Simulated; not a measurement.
# Cs2F6Co, PBE: a self-consistent calculation at fixed positions

Program: an electronic-structure code (development build), plane waves with its own PAW datasets. The cell is disordered. It was generated, and needn't be a real material.

## Input

Lengths are in Å, energies in eV and positions fractional. Keys for the starting density, mixing and convergence are left out.

```yaml
crystal:
  lattice:
    - [5.237611, -0.724083, 0.026584]
    - [0.313391, 5.914987, -0.143627]
    - [-0.976378, 0.09649, 5.799958]
  atoms:
    - { symbol: Cs, position: [0.068743, 0.468551, 0.253572] }
    - { symbol: Cs, position: [0.459078, 0.124852, 0.825348] }
    - { symbol: F, position: [0.905066, 0.675292, 0.809881] }
    - { symbol: F, position: [0.577068, 0.301779, 0.387581] }
    - { symbol: F, position: [0.171979, 0.538567, 0.757555] }
    - { symbol: F, position: [0.5639, 0.654355, 0.140102] }
    - { symbol: F, position: [0.950033, 0.28925, 0.689655] }
    - { symbol: F, position: [0.067381, 0.931472, 0.084409] }
    - { symbol: Co, position: [0.713206, 0.944444, 0.371899] }
kpoints:
  mp_grid: { grid: [4, 3, 3], shift: [0.0, 0.0, 0.0] }
magnetization:
  spin_polarized: false
scf:
  occupations: { method: fermi_dirac }
  lower_state_search: "off"
hamiltonian:
  pseudopotentials: { kind: paw }
  xc: pbe
basis:
  ecutwfc: 420
```

## Result

- Free energy: -21309.5488 eV per cell, -2367.7276 eV per atom (its zero depends on the PAW datasets)
- Energy extrapolated to zero smearing: -21309.2222 eV per cell
- Valence electrons: 77
- k-points at the start of the run: 19
- Spin: not polarised

Electrons near each atom are the smooth valence density's integral over a sphere (radii in Å: Cs 1.40, F 0.96, Co 1.39). The spheres may overlap, only waves up to 11 Å⁻¹ are summed, and the values aren't ionic charges.

| Atom | Electrons |
|---|---|
| Cs 1 | 6.72 |
| Cs 2 | 6.68 |
| F 3 | 6.46 |
| F 4 | 6.58 |
| F 5 | 6.48 |
| F 6 | 6.57 |
| F 7 | 6.54 |
| F 8 | 6.55 |
| Co 9 | 15.61 |

Long-wave Fourier components of the smooth valence density, as the integral over the cell of the density times exp(-iG·r), in electrons:

| h k l | d, Å | Re | Im |
|---|---|---|---|
| 0 1 0 | 5.901 | 1.70 | 2.29 |
| 0 0 1 | 5.802 | -2.46 | -5.81 |
| 1 0 0 | 5.197 | 4.98 | 13.4 |
| 1 0 -1 | 4.231 | -6.48 | -24.4 |
| 0 1 -1 | 4.202 | -10.0 | 19.9 |
| 1 -1 0 | 4.083 | -2.84 | 8.76 |
| 0 1 1 | 4.076 | 2.04 | -0.85 |
| 1 1 0 | 3.740 | -9.93 | 15.4 |
| 1 0 1 | 3.590 | 16.6 | 0.34 |
| 1 -1 -1 | 3.522 | -1.19 | -0.98 |
| 1 1 -1 | 3.360 | 1.46 | -3.85 |
| 1 -1 1 | 3.182 | 13.3 | -21.7 |
| 1 1 1 | 2.964 | 6.79 | -15.5 |
| 0 2 0 | 2.951 | 6.18 | 4.20 |

This state isn't known to be the ground state. Spin polarisation was switched off, and a magnetic state may lie much lower.
